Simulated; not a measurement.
# Cu4Si2Mg2S8, r2SCAN: a self-consistent calculation at fixed positions

Program: an electronic-structure code (development build), plane waves with its own PAW datasets. The cell is strained, with displaced atoms. It was generated, and needn't be a real material.

## Input

Lengths are in Å, energies in eV and positions fractional. Keys for the starting density, mixing and convergence are left out.

```yaml
crystal:
  lattice:
    - [7.662526, 0.036053, -0.115634]
    - [0.030738, 6.638476, 0.063561]
    - [-0.094473, 0.060909, 6.266742]
  atoms:
    - { symbol: Cu, position: [0.25174, 0.177072, 0.483698] }
    - { symbol: Cu, position: [0.259549, 0.832488, 0.9803] }
    - { symbol: Cu, position: [0.739777, 0.181777, 0.501525] }
    - { symbol: Cu, position: [0.75215, 0.817424, 0.001935] }
    - { symbol: Si, position: [0.003698, 0.331561, 0.977516] }
    - { symbol: Si, position: [0.524295, 0.672309, 0.505431] }
    - { symbol: Mg, position: [0.007535, 0.683511, 0.52671] }
    - { symbol: Mg, position: [0.490258, 0.342319, 0.023705] }
    - { symbol: S, position: [0.223015, 0.134821, 0.097362] }
    - { symbol: S, position: [0.295278, 0.819809, 0.633844] }
    - { symbol: S, position: [0.774042, 0.125295, 0.116957] }
    - { symbol: S, position: [0.706052, 0.837372, 0.621233] }
    - { symbol: S, position: [0.00257, 0.310966, 0.662386] }
    - { symbol: S, position: [0.484905, 0.704581, 0.175335] }
    - { symbol: S, position: [0.972875, 0.608962, 0.121845] }
    - { symbol: S, position: [0.483036, 0.328866, 0.654879] }
kpoints:
  mp_grid: { grid: [3, 3, 3], shift: [0.5, 0.5, 0.0] }
magnetization:
  spin_polarized: false
scf:
  occupations: { method: fermi_dirac, width: 0.0208 }
  lower_state_search: "off"
hamiltonian:
  pseudopotentials: { kind: paw }
  xc: r2scan
basis:
  ecutwfc: 500
```

## Result

- Free energy: -38912.9892 eV per cell, -2432.0618 eV per atom (its zero depends on the PAW datasets)
- Energy extrapolated to zero smearing: -38912.9892 eV per cell
- Valence electrons: 152
- k-points at the start of the run: 14
- Spin: not polarised

Electrons near each atom are the smooth valence density's integral over a sphere (radii in Å: Cu 1.40, Si 1.40, Mg 1.40, S 1.32). The spheres may overlap, only waves up to 11 Å⁻¹ are summed, and the values aren't ionic charges.

| Atom | Electrons |
|---|---|
| Cu 1 | 18.46 |
| Cu 2 | 18.82 |
| Cu 3 | 18.42 |
| Cu 4 | 18.71 |
| Si 5 | 4.00 |
| Si 6 | 4.14 |
| Mg 7 | 8.82 |
| Mg 8 | 8.98 |
| S 9 | 5.54 |
| S 10 | 5.56 |
| S 11 | 5.43 |
| S 12 | 5.69 |
| S 13 | 5.63 |
| S 14 | 5.58 |
| S 15 | 5.52 |
| S 16 | 5.41 |

Long-wave Fourier components of the smooth valence density, as the integral over the cell of the density times exp(-iG·r), in electrons:

| h k l | d, Å | Re | Im |
|---|---|---|---|
| 1 0 0 | 7.660 | -3.49 | -0.82 |
| 0 1 0 | 6.637 | 22.2 | 0.58 |
| 0 0 1 | 6.264 | 1.30 | 2.41 |
| 1 1 0 | 5.040 | -3.27 | 4.84 |
| 1 -1 0 | 4.992 | -0.29 | -7.19 |
| 1 0 -1 | 4.923 | -8.86 | -1.35 |
| 1 0 1 | 4.778 | -5.58 | 0.83 |
| 0 1 1 | 4.601 | -1.87 | 39.5 |
| 0 1 -1 | 4.512 | 2.70 | 40.1 |
| 1 -1 -1 | 3.971 | 6.60 | 4.78 |
| 1 1 -1 | 3.937 | 3.91 | -5.22 |
| 1 1 1 | 3.917 | 3.19 | -0.88 |
| 1 -1 1 | 3.840 | 7.65 | -4.43 |
| 2 0 0 | 3.830 | -44.1 | 2.77 |

This state isn't known to be the ground state.
